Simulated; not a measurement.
# Cu2O4Ga2, LDA with spin-orbit coupling: a self-consistent calculation at fixed positions

Program: an electronic-structure code (development build), plane waves with its own PAW datasets. The cell is strained, with displaced atoms. It was generated, and needn't be a real material. It carries a charge of -1 e.

## Input

Lengths are in Å, energies in eV and positions fractional. Keys for the starting density, mixing and convergence are left out.

```yaml
crystal:
  lattice:
    - [1.512068, 2.62895, -0.00918]
    - [-1.550866, 2.65135, -0.005814]
    - [-0.012791, -0.032893, 11.658704]
  atoms:
    - { symbol: Cu, position: [0.364244, 0.328571, 0.254884], spin: 1, spin_axis: [-0.0011, -0.00282, 1.0] }
    - { symbol: Cu, position: [0.705592, 0.670754, 0.748135], spin: 1, spin_axis: [-0.0011, -0.00282, 1.0] }
    - { symbol: O, position: [0.328573, 0.340355, 0.096325] }
    - { symbol: O, position: [0.647606, 0.704366, 0.590425] }
    - { symbol: O, position: [0.309395, 0.373169, 0.412708] }
    - { symbol: O, position: [0.655143, 0.670286, 0.906464] }
    - { symbol: Ga, position: [0.022975, 0.960539, 0.009728] }
    - { symbol: Ga, position: [0.960192, 0.013067, 0.503715] }
kpoints:
  mp_grid: { grid: [7, 7, 2], shift: [0.0, 0.5, 0.0] }
magnetization:
  noncollinear: true
  spin_orbit: true
scf:
  occupations: { method: fermi_dirac }
hamiltonian:
  pseudopotentials: { kind: paw_fr }
  xc: lda
total_charge: -1
basis:
  ecutwfc: 420
```

## Result

- Free energy: -22736.2983 eV per cell, -2842.0373 eV per atom (its zero depends on the PAW datasets)
- Energy extrapolated to zero smearing: -22736.2729 eV per cell
- Valence electrons: 89
- k-points at the start of the run: 98
- Spin: spinor wavefunctions, with every site's spin moment under 0.01 μB

Electrons near each atom are the smooth valence density's integral over a sphere (radii in Å: Cu 1.40, O 0.95, Ga 1.40). The spheres may overlap, only waves up to 11 Å⁻¹ are summed, and the values aren't ionic charges.

| Atom | Electrons |
|---|---|
| Cu 1 | 19.05 |
| Cu 2 | 19.03 |
| O 3 | 5.75 |
| O 4 | 5.75 |
| O 5 | 5.74 |
| O 6 | 5.69 |
| Ga 7 | 12.59 |
| Ga 8 | 12.77 |

Long-wave Fourier components of the smooth valence density, as the integral over the cell of the density times exp(-iG·r), in electrons:

| h k l | d, Å | Re | Im |
|---|---|---|---|
| 0 0 1 | 11.659 | -1.04 | -0.45 |
| 0 0 2 | 5.829 | -3.21 | -1.38 |
| 0 0 3 | 3.886 | 0.75 | -1.12 |
| 0 0 4 | 2.915 | 34.5 | -3.60 |
| 0 1 0 | 2.666 | -4.62 | 2.47 |
| 1 1 0 | 2.640 | -5.81 | 5.84 |
| 1 0 0 | 2.632 | -4.38 | 2.95 |
| 0 1 -1 | 2.600 | 31.1 | 1.61 |
| 0 1 1 | 2.599 | -31.1 | 2.96 |
| 1 1 -1 | 2.578 | -29.0 | 4.22 |
| 1 1 1 | 2.572 | 30.2 | -6.79 |
| 1 0 -1 | 2.571 | 30.9 | -6.85 |
| 1 0 1 | 2.565 | -30.2 | 1.38 |
| 0 1 -2 | 2.425 | 24.1 | 4.42 |

This state isn't known to be the ground state.
